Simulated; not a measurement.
# Se3SbNb2Na2, r2SCAN with spin-orbit coupling: a self-consistent calculation at fixed positions

Program: an electronic-structure code (development build), plane waves with its own PAW datasets. The cell is a crystal's, with a point defect. It was generated, and needn't be a real material.

## Input

Lengths are in Å, energies in eV and positions fractional. Keys for the starting density, mixing and convergence are left out.

```yaml
crystal:
  lattice:
    - [1.731832, 2.970694, -0.035489]
    - [-1.730842, 2.970123, -0.0534]
    - [0.079179, -0.226865, 15.252341]
  atoms:
    - { symbol: Se, position: [0.397218, 0.364251, 0.149702] }
    - { symbol: Se, position: [0.641258, 0.661387, 0.636946] }
    - { symbol: Sb, position: [0.291903, 0.335392, 0.363367] }
    - { symbol: Se, position: [0.72982, 0.645536, 0.853806] }
    - { symbol: Nb, position: [0.083764, 0.950718, 0.240999], spin: 1, spin_axis: [0.00519, -0.01487, 0.99988] }
    - { symbol: Nb, position: [0.034241, 0.004724, 0.745383], spin: 1, spin_axis: [0.00519, -0.01487, 0.99988] }
    - { symbol: Na, position: [0.038371, 0.012982, 0.99479] }
    - { symbol: Na, position: [0.043682, 0.929847, 0.492849] }
kpoints:
  mp_grid: { grid: [6, 6, 2], shift: [0.5, 0.5, 0.0] }
magnetization:
  noncollinear: true
  spin_orbit: true
scf:
  occupations: { method: gaussian, width: 0.2541 }
hamiltonian:
  pseudopotentials: { kind: paw_fr }
  xc: r2scan
total_charge: 1
basis:
  ecutwfc: 500
```

## Result

- Free energy: -35023.3101 eV per cell, -4377.9138 eV per atom (its zero depends on the PAW datasets)
- Energy extrapolated to zero smearing: -35023.2402 eV per cell
- Valence electrons: 106
- k-points at the start of the run: 72
- Spin: spinor wavefunctions
- Total spin moment of the cell: about (0.0, 0.0, -0.1) μB

Electrons near each atom are the smooth valence density's integral over a sphere (radii in Å: Se 1.40, Sb 1.40, Nb 1.40, Na 1.40). The spheres may overlap, only waves up to 11 Å⁻¹ are summed, and the values aren't ionic charges. The spin moments are the program's own, under a smooth weight round each atom that overlaps its neighbours', so an atom can show some of a neighbour's spin and they needn't add up to the total.

| Atom | Electrons | Spin moment (x, y, z), μB |
|---|---|---|
| Se 1 | 15.51 | 0.00, 0.00, 0.00 |
| Se 2 | 15.22 | 0.00, 0.00, 0.00 |
| Sb 3 | 13.37 | 0.00, 0.00, 0.00 |
| Se 4 | 15.22 | 0.00, 0.00, 0.00 |
| Nb 5 | 11.75 | 0.00, 0.00, 0.01 |
| Nb 6 | 11.36 | 0.00, 0.00, -0.04 |
| Na 7 | 8.23 | 0.00, 0.00, 0.00 |
| Na 8 | 8.44 | 0.00, 0.00, 0.00 |

Long-wave Fourier components of the smooth valence density, as its integral over the cell times exp(-iG·r), in electrons:

| h k l | d, Å | Re | Im |
|---|---|---|---|
| 0 0 1 | 15.247 | -0.68 | 0.56 |
| 0 0 2 | 7.623 | -19.0 | -1.76 |
| 0 0 3 | 5.082 | -4.77 | 1.35 |
| 0 0 4 | 3.812 | -12.1 | 6.68 |
| 0 0 5 | 3.049 | 7.55 | -2.12 |
| 1 0 0 | 2.992 | 6.03 | -4.23 |
| 0 1 0 | 2.990 | 1.69 | 6.21 |
| 1 1 0 | 2.969 | 9.30 | -4.79 |
| 0 1 -1 | 2.948 | 22.9 | -3.63 |
| 1 0 -1 | 2.939 | 28.7 | -0.14 |
| 1 0 1 | 2.933 | -28.2 | 5.91 |
| 1 1 -1 | 2.931 | -25.4 | 5.94 |
| 0 1 1 | 2.921 | -24.2 | -4.06 |
| 1 1 1 | 2.898 | 29.2 | -3.86 |

This state isn't known to be the ground state.
